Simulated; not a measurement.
# Ba5S5, PBE0: a self-consistent calculation at fixed positions

Program: an electronic-structure code (development build), plane waves with its own PAW datasets. The system is an isolated atom, molecule or cluster in a periodic box.

## Input

Lengths are in Å, energies in eV and positions fractional. Keys for the starting density, mixing and convergence are left out.

```yaml
crystal:
  lattice:
    - [14.569231, 0.0, 0.0]
    - [0.0, 13.251686, 0.0]
    - [0.0, 0.0, 14.273628]
  atoms:
    - { symbol: Ba, position: [0.42008446, 0.590934385, 0.564533459] }
    - { symbol: S, position: [0.604688779, 0.698560204, 0.62747782] }
    - { symbol: S, position: [0.549968477, 0.443144682, 0.465714408] }
    - { symbol: S, position: [0.434358107, 0.708014567, 0.370888004] }
    - { symbol: S, position: [0.439973713, 0.436417476, 0.728919717] }
    - { symbol: Ba, position: [0.734419809, 0.547633369, 0.525564268] }
    - { symbol: Ba, position: [0.561216124, 0.555196246, 0.271080283] }
    - { symbol: Ba, position: [0.399549333, 0.299385917, 0.375647813] }
    - { symbol: S, position: [0.265580191, 0.458696992, 0.480658832] }
    - { symbol: Ba, position: [0.571234053, 0.291985433, 0.628900912] }
kpoints:
  mp_grid: { grid: [1, 1, 1], shift: [0, 0, 0] }
magnetization:
  spin_polarized: false
scf:
  occupations: { method: fermi_dirac }
hamiltonian:
  pseudopotentials: { kind: paw }
  xc: pbe0
basis:
  ecutwfc: 420
```

## Result

- Free energy: -34284.5767 eV per cell, -3428.4577 eV per atom (its zero depends on the PAW datasets)
- Valence electrons: 80
- k-points at the start of the run: 1
- Spin: not polarised

Electrons near each atom are the smooth valence density's integral over a sphere (radii in Å: Ba 1.40, S 1.32). The spheres may overlap, only waves up to 11 Å⁻¹ are summed, and the values aren't ionic charges.

| Atom | Electrons |
|---|---|
| Ba 1 | 7.34 |
| S 2 | 5.10 |
| S 3 | 5.29 |
| S 4 | 5.10 |
| S 5 | 5.12 |
| Ba 6 | 7.32 |
| Ba 7 | 7.32 |
| Ba 8 | 7.30 |
| S 9 | 5.09 |
| Ba 10 | 7.33 |

Long-wave Fourier components of the smooth valence density, as its integral over the cell times exp(-iG·r), in electrons:

| h k l | d, Å | Re | Im |
|---|---|---|---|
| 1 0 0 | 14.569 | -55.8 | 1.06 |
| 0 0 1 | 14.274 | -52.8 | 0.46 |
| 0 1 0 | 13.252 | -50.8 | -0.59 |
| 1 0 1 | 10.196 | 27.8 | -0.25 |
| 1 0 -1 | 10.196 | 38.6 | -0.57 |
| 1 1 0 | 9.803 | 27.1 | -0.03 |
| 1 -1 0 | 9.803 | 38.3 | -2.22 |
| 0 1 1 | 9.712 | 36.2 | 0.12 |
| 0 1 -1 | 9.712 | 30.7 | 0.09 |
| 1 1 1 | 8.081 | -20.5 | 1.11 |
| 1 1 -1 | 8.081 | -9.40 | -1.35 |
| 1 -1 1 | 8.081 | -18.9 | -0.93 |
| 1 -1 -1 | 8.081 | -24.1 | 3.26 |
| 2 0 0 | 7.285 | 17.8 | 0.80 |

This state isn't known to be the ground state.
